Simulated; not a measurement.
# Fe4As4S4, r2SCAN: a self-consistent calculation at fixed positions

Program: an electronic-structure code (development build), plane waves with its own PAW datasets. The cell matches entry 9016639 of the Crystallography Open Database, at 1.032 times its volume per atom.

## Input

Lengths are in Å, energies in eV and positions fractional. Keys for the starting density, mixing and convergence are left out.

```yaml
crystal:
  lattice:
    - [5.82157052, 0.0, 0.0]
    - [0.0, 5.74366261, 0.0]
    - [-2.15680639, 0.0, 5.41404442]
  atoms:
    - { symbol: Fe, position: [0.28353, 0.99357, 0.29429] }
    - { symbol: Fe, position: [0.71647, 0.49357, 0.20571] }
    - { symbol: Fe, position: [0.71647, 0.00643, 0.70571] }
    - { symbol: Fe, position: [0.28353, 0.50643, 0.79429] }
    - { symbol: As, position: [0.14746, 0.13055, 0.86937] }
    - { symbol: As, position: [0.85254, 0.63055, 0.63063] }
    - { symbol: As, position: [0.85254, 0.86945, 0.13063] }
    - { symbol: As, position: [0.14746, 0.36945, 0.36937] }
    - { symbol: S, position: [0.6551, 0.1311, 0.3211] }
    - { symbol: S, position: [0.3449, 0.6311, 0.1789] }
    - { symbol: S, position: [0.3449, 0.8689, 0.6789] }
    - { symbol: S, position: [0.6551, 0.3689, 0.8211] }
kpoints:
  mp_grid: { grid: [4, 3, 4], shift: [0.0, 0.5, 0.0] }
magnetization:
  spin_polarized: false
scf:
  occupations: { method: gaussian, width: 0.1742 }
  lower_state_search: "off"
hamiltonian:
  pseudopotentials: { kind: paw }
  xc: r2scan
basis:
  ecutwfc: 500
```

## Result

- Free energy: -41029.1740 eV per cell, -3419.0978 eV per atom (its zero depends on the PAW datasets)
- Energy extrapolated to zero smearing: -41029.1738 eV per cell
- Valence electrons: 148
- k-points at the start of the run: 20
- Spin: not polarised

Electrons near each atom are the smooth valence density's integral over a sphere (radii in Å: Fe 1.40, As 1.40, S 1.32). The spheres may overlap, only waves up to 11 Å⁻¹ are summed, and the values aren't ionic charges.

| Atom | Electrons |
|---|---|
| Fe 1 | 16.30 |
| Fe 2 | 16.30 |
| Fe 3 | 16.30 |
| Fe 4 | 16.30 |
| As 5 | 14.17 |
| As 6 | 14.17 |
| As 7 | 14.17 |
| As 8 | 14.17 |
| S 9 | 5.54 |
| S 10 | 5.54 |
| S 11 | 5.54 |
| S 12 | 5.54 |

Long-wave Fourier components of the smooth valence density, as its integral over the cell times exp(-iG·r), in electrons:

| h k l | d, Å | Re | Im |
|---|---|---|---|
| 1 0 0 | 5.408 | 8.95 | 0.00 |
| 0 1 1 | 3.940 | 3.07 | 0.00 |
| 0 1 -1 | 3.940 | 3.07 | 0.00 |
| 1 1 0 | 3.937 | -16.3 | 0.00 |
| 1 -1 0 | 3.937 | 16.3 | 0.00 |
| 1 1 -1 | 3.693 | 40.7 | 0.00 |
| 1 -1 -1 | 3.693 | 40.7 | 0.00 |
| 1 0 -2 | 2.886 | -38.4 | 0.00 |
| 0 2 0 | 2.872 | 41.1 | 0.00 |
| 1 1 1 | 2.841 | -6.93 | 0.00 |
| 1 -1 1 | 2.841 | -6.93 | 0.00 |
| 0 0 2 | 2.707 | -44.6 | 0.00 |
| 2 0 0 | 2.704 | -52.9 | 0.00 |
| 1 1 -2 | 2.579 | -16.2 | 0.00 |

This state isn't known to be the ground state.
